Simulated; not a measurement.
# Pt3Mg3Nd3, r2SCAN: a self-consistent calculation at fixed positions

Program: an electronic-structure code (development build), plane waves with its own PAW datasets. The cell is strained, with displaced atoms. It was generated, and needn't be a real material.

## Input

Lengths are in Å, energies in eV and positions fractional. Keys for the starting density, mixing and convergence are left out.

```yaml
crystal:
  lattice:
    - [7.442658, -0.048361, -0.102235]
    - [-3.763211, 6.431612, 0.019763]
    - [-0.056186, -0.019897, 4.010463]
  atoms:
    - { symbol: Pt, position: [0.324191, 0.661607, 0.503626] }
    - { symbol: Pt, position: [0.658984, 0.315843, 0.48477] }
    - { symbol: Mg, position: [0.239079, 0.996016, 0.520223] }
    - { symbol: Mg, position: [0.766005, 0.766706, 0.503724] }
    - { symbol: Mg, position: [0.000451, 0.24436, 0.496688] }
    - { symbol: Pt, position: [0.998014, 0.019363, 0.006647] }
    - { symbol: Nd, position: [0.586077, 0.003826, 0.002442], spin: 3.0 }
    - { symbol: Nd, position: [0.416437, 0.432606, 0.990877], spin: 3.0 }
    - { symbol: Nd, position: [0.035077, 0.60077, 0.983003], spin: 3.0 }
kpoints:
  mp_grid: { grid: [3, 3, 5], shift: [0.0, 0.0, 0.5] }
magnetization:
  spin_polarized: true
scf:
  occupations: { method: fermi_dirac, width: 0.0121 }
hamiltonian:
  pseudopotentials: { kind: paw }
  xc: r2scan
basis:
  ecutwfc: 500
```

## Result

- Free energy: -65433.3569 eV per cell, -7270.3730 eV per atom (its zero depends on the PAW datasets)
- Energy extrapolated to zero smearing: -65433.3566 eV per cell
- Valence electrons: 126
- k-points at the start of the run: 23
- Spin: collinear
- Total spin moment of the cell: about 10.6 μB

Electrons near each atom are the smooth valence density's integral over a sphere (radii in Å: Pt 1.40, Mg 1.40, Nd 1.40). The spheres may overlap, only waves up to 11 Å⁻¹ are summed, and the values aren't ionic charges. The spin moments are the program's own, from other spheres that don't overlap.

| Atom | Electrons | Spin moment, μB |
|---|---|---|
| Pt 1 | 17.22 | -0.04 |
| Pt 2 | 17.07 | -0.04 |
| Mg 3 | 9.13 | 0.03 |
| Mg 4 | 9.10 | 0.02 |
| Mg 5 | 9.24 | 0.01 |
| Pt 6 | 17.15 | -0.01 |
| Nd 7 | 11.62 | 3.19 |
| Nd 8 | 11.58 | 3.20 |
| Nd 9 | 11.63 | 3.19 |

Long-wave Fourier components of the smooth valence density, as its integral over the cell times exp(-iG·r), in electrons:

| h k l | d, Å | Re | Im |
|---|---|---|---|
| 1 -1 0 | 6.471 | -0.66 | 4.77 |
| 0 1 0 | 6.407 | 3.11 | -1.06 |
| 1 0 0 | 6.397 | 2.18 | -3.06 |
| 0 0 1 | 4.009 | -11.1 | 0.79 |
| 1 -2 0 | 3.725 | 20.5 | -0.30 |
| 2 -1 0 | 3.720 | 21.2 | 3.88 |
| 1 1 0 | 3.683 | 24.1 | 5.11 |
| 1 0 -1 | 3.442 | 7.36 | -1.14 |
| 1 -1 -1 | 3.438 | 10.9 | 2.78 |
| 0 1 -1 | 3.414 | 11.6 | 0.69 |
| 0 1 1 | 3.383 | 7.42 | -0.07 |
| 1 -1 1 | 3.379 | 11.3 | 2.72 |
| 1 0 1 | 3.354 | 12.1 | -0.25 |
| 2 -2 0 | 3.236 | 9.67 | 4.05 |

This state isn't known to be the ground state. An open f shell has many self-consistent states, and a run often ends in a higher one.
